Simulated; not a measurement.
# Cs2InNaF6, a composed functional: a self-consistent calculation at fixed positions

Program: an electronic-structure code (development build), plane waves with its own PAW datasets. The cell is strained, with displaced atoms. It was generated, and needn't be a real material.

## Input

Lengths are in Å, energies in eV and positions fractional. Keys for the starting density, mixing and convergence are left out.

```yaml
crystal:
  lattice:
    - [-0.00136, 4.467931, 4.469078]
    - [4.46216, -0.001451, 4.469168]
    - [4.452232, 4.458094, 0.008477]
  atoms:
    - { symbol: Cs, position: [0.260185, 0.223988, 0.237859] }
    - { symbol: Cs, position: [0.768056, 0.754025, 0.743798] }
    - { symbol: In, position: [0.992479, 0.004601, 0.031499] }
    - { symbol: Na, position: [0.446731, 0.497447, 0.470701] }
    - { symbol: F, position: [0.801116, 0.221219, 0.230256] }
    - { symbol: F, position: [0.250313, 0.740199, 0.259616] }
    - { symbol: F, position: [0.212953, 0.783578, 0.768614] }
    - { symbol: F, position: [0.815394, 0.237261, 0.772959] }
    - { symbol: F, position: [0.195445, 0.241002, 0.766584] }
    - { symbol: F, position: [0.752794, 0.776961, 0.272485] }
kpoints:
  mp_grid: { grid: [4, 4, 4], shift: [0.0, 0.0, 0.5] }
magnetization:
  spin_polarized: false
scf:
  occupations: { method: fermi_dirac, width: 0.1341 }
  lower_state_search: "off"
hamiltonian:
  pseudopotentials: { kind: paw }
  xc: { exchange: r2scan, correlation: pbesol }
basis:
  ecutwfc: 500
```

## Result

- Free energy: -23382.2983 eV per cell, -2338.2298 eV per atom (its zero depends on the PAW datasets)
- Energy extrapolated to zero smearing: -23382.2983 eV per cell
- Valence electrons: 82
- k-points at the start of the run: 32
- Spin: not polarised

Electrons near each atom are the smooth valence density's integral over a sphere (radii in Å: Cs 1.40, In 1.40, Na 1.40, F 0.96). The spheres may overlap, only waves up to 11 Å⁻¹ are summed, and the values aren't ionic charges.

| Atom | Electrons |
|---|---|
| Cs 1 | 6.71 |
| Cs 2 | 6.71 |
| In 3 | 12.08 |
| Na 4 | 8.70 |
| F 5 | 6.84 |
| F 6 | 6.79 |
| F 7 | 6.74 |
| F 8 | 6.79 |
| F 9 | 6.80 |
| F 10 | 6.75 |

Long-wave Fourier components of the smooth valence density, as its integral over the cell times exp(-iG·r), in electrons:

| h k l | d, Å | Re | Im |
|---|---|---|---|
| 0 1 0 | 5.157 | 7.70 | -0.39 |
| 1 0 0 | 5.157 | 11.7 | -2.46 |
| 1 1 1 | 5.155 | 9.31 | -6.58 |
| 0 0 1 | 5.142 | 4.44 | -3.35 |
| 1 1 0 | 4.465 | 19.3 | -0.80 |
| 1 0 1 | 4.464 | 18.9 | 6.43 |
| 0 1 1 | 4.458 | 19.5 | -4.50 |
| 2 1 1 | 3.160 | 10.3 | 5.74 |
| 1 -1 0 | 3.158 | 10.9 | 7.56 |
| 1 2 1 | 3.158 | 9.32 | 2.33 |
| 0 1 -1 | 3.154 | 9.70 | -2.71 |
| 1 0 -1 | 3.152 | 10.7 | -1.88 |
| 1 1 2 | 3.150 | 7.86 | 5.00 |
| 2 0 1 | 2.694 | 6.54 | -2.85 |

This state isn't known to be the ground state.
